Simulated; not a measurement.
# Pt5Ba, revPBE: a self-consistent calculation at fixed positions

Program: an electronic-structure code (development build), plane waves with its own PAW datasets. The cell is a known structure type with other elements put in, then strained and with its atoms displaced. It was generated, and needn't be a real material.

## Input

Lengths are in Å, energies in eV and positions fractional. Keys for the starting density, mixing and convergence are left out.

```yaml
crystal:
  lattice:
    - [5.29999, -0.098805, -0.013554]
    - [-2.735563, 4.548694, 0.098611]
    - [-0.010959, 0.085744, 4.307493]
  atoms:
    - { symbol: Pt, position: [0.542036, 0.010235, 0.472414] }
    - { symbol: Pt, position: [0.470683, 0.510699, 0.510714] }
    - { symbol: Pt, position: [0.993244, 0.470659, 0.48568] }
    - { symbol: Pt, position: [0.331808, 0.667224, 0.967123] }
    - { symbol: Pt, position: [0.675327, 0.370073, 0.991321] }
    - { symbol: Ba, position: [0.983713, 0.98617, 0.004471] }
kpoints:
  mp_grid: { grid: [4, 4, 4], shift: [0.5, 0.5, 0.0] }
magnetization:
  spin_polarized: false
scf:
  occupations: { method: cold, width: 0.0107 }
  lower_state_search: "off"
hamiltonian:
  pseudopotentials: { kind: paw }
  xc: revpbe
basis:
  ecutwfc: 420
```

## Result

- Free energy: -68620.0587 eV per cell, -11436.6765 eV per atom (its zero depends on the PAW datasets)
- Energy extrapolated to zero smearing: -68620.0587 eV per cell
- Valence electrons: 100
- k-points at the start of the run: 32
- Spin: not polarised

Electrons near each atom are the smooth valence density's integral over a sphere (radii in Å: Pt 1.40, Ba 1.40). The spheres may overlap, only waves up to 11 Å⁻¹ are summed, and the values aren't ionic charges.

| Atom | Electrons |
|---|---|
| Pt 1 | 17.44 |
| Pt 2 | 17.46 |
| Pt 3 | 17.52 |
| Pt 4 | 17.38 |
| Pt 5 | 17.29 |
| Ba 6 | 7.62 |

Long-wave Fourier components of the smooth valence density, as the integral over the cell of the density times exp(-iG·r), in electrons:

| h k l | d, Å | Re | Im |
|---|---|---|---|
| 1 -1 0 | 4.640 | -20.5 | 7.39 |
| 0 1 0 | 4.494 | -24.7 | -0.07 |
| 1 0 0 | 4.490 | -20.9 | 2.64 |
| 0 0 1 | 4.305 | -8.01 | 0.74 |
| 1 -1 -1 | 3.195 | 6.61 | -9.95 |
| 0 1 1 | 3.173 | -0.25 | 0.32 |
| 1 0 1 | 3.134 | 5.90 | -1.90 |
| 1 -1 1 | 3.119 | 4.22 | -5.50 |
| 1 0 -1 | 3.082 | 1.43 | 0.90 |
| 0 1 -1 | 3.048 | 3.37 | 6.91 |
| 1 -2 0 | 2.651 | 11.2 | -1.02 |
| 2 -1 0 | 2.649 | 11.8 | -5.68 |
| 1 1 0 | 2.567 | 11.6 | -0.13 |
| 2 -2 0 | 2.320 | 13.8 | -3.28 |

This state isn't known to be the ground state.
